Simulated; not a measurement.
# Ge2PrH2, PBE +U: a self-consistent calculation at fixed positions

Program: an electronic-structure code (development build), plane waves with its own PAW datasets. The cell is a known structure type with other elements put in, then strained and with its atoms displaced. It was generated, and needn't be a real material.

## Input

Lengths are in Å, energies in eV and positions fractional. Keys for the starting density, mixing and convergence are left out.

```yaml
crystal:
  lattice:
    - [0.007479, 3.943333, 0.00881]
    - [3.957185, 0.007479, 0.024369]
    - [1.954244, 1.965251, -4.53937]
  atoms:
    - { symbol: Ge, position: [0.371875, 0.372352, 0.24543] }
    - { symbol: Ge, position: [0.636342, 0.627405, 0.774479] }
    - { symbol: Pr, position: [0.984966, 0.012576, 0.984063] }
    - { symbol: H, position: [0.739417, 0.264196, 0.500189] }
    - { symbol: H, position: [0.276257, 0.750812, 0.491012] }
kpoints:
  mp_grid: { grid: [5, 5, 4], shift: [0.0, 0.5, 0.0] }
magnetization:
  spin_polarized: true
scf:
  occupations: { method: fermi_dirac }
hamiltonian:
  pseudopotentials: { kind: paw }
  xc: pbe
  hubbard:
    projectors: all-electron-ortho-atomic
    sites: [{ species: Pr, l: f, u_eff: 4.46 }]
basis:
  ecutwfc: 420
```

## Result

- Free energy: -15553.8153 eV per cell, -3110.7631 eV per atom (its zero depends on the PAW datasets)
- Energy extrapolated to zero smearing: -15553.7893 eV per cell
- Valence electrons: 43
- k-points at the start of the run: 51
- Spin: collinear
- Total spin moment of the cell: about 2.0 μB

Electrons near each atom are the smooth valence density's integral over a sphere (radii in Å: Ge 1.40, Pr 1.40, H 0.66). The spheres may overlap, only waves up to 11 Å⁻¹ are summed, and the values aren't ionic charges. The spin moments are the program's own, from other spheres that don't overlap.

| Atom | Electrons | Spin moment, μB |
|---|---|---|
| Ge 1 | 13.25 | -0.01 |
| Ge 2 | 13.31 | -0.01 |
| Pr 3 | 10.51 | 1.96 |
| H 4 | 0.53 | -0.01 |
| H 5 | 0.53 | -0.01 |

Eigenvalues of the Hubbard occupation matrices (spin up; spin down):

- Pr 3 4f: 0.01 0.01 0.01 0.02 0.02 0.99 0.99; 0.01 0.01 0.01 0.01 0.01 0.01 0.02

Long-wave Fourier components of the smooth valence density, as its integral over the cell times exp(-iG·r), in electrons:

| h k l | d, Å | Re | Im |
|---|---|---|---|
| 0 0 1 | 4.556 | 9.18 | 0.72 |
| 0 1 0 | 3.646 | -7.95 | -0.57 |
| 1 0 0 | 3.625 | -7.59 | 1.06 |
| 0 1 1 | 3.613 | -9.51 | 1.18 |
| 1 0 1 | 3.613 | -9.96 | 2.88 |
| 1 1 1 | 2.798 | 22.0 | -0.95 |
| 1 -1 0 | 2.788 | 22.1 | 0.36 |
| 0 1 -1 | 2.424 | 14.8 | 0.00 |
| 1 0 -1 | 2.411 | 15.3 | 0.40 |
| 1 0 2 | 2.401 | 12.3 | -0.23 |
| 1 1 0 | 2.397 | 3.79 | -0.03 |
| 0 1 2 | 2.395 | 12.8 | -0.69 |
| 1 -1 1 | 2.384 | 6.64 | 0.84 |
| 1 -1 -1 | 2.372 | 5.73 | 0.26 |

This state isn't known to be the ground state. An open f shell has many self-consistent states, and a run often ends in a higher one.
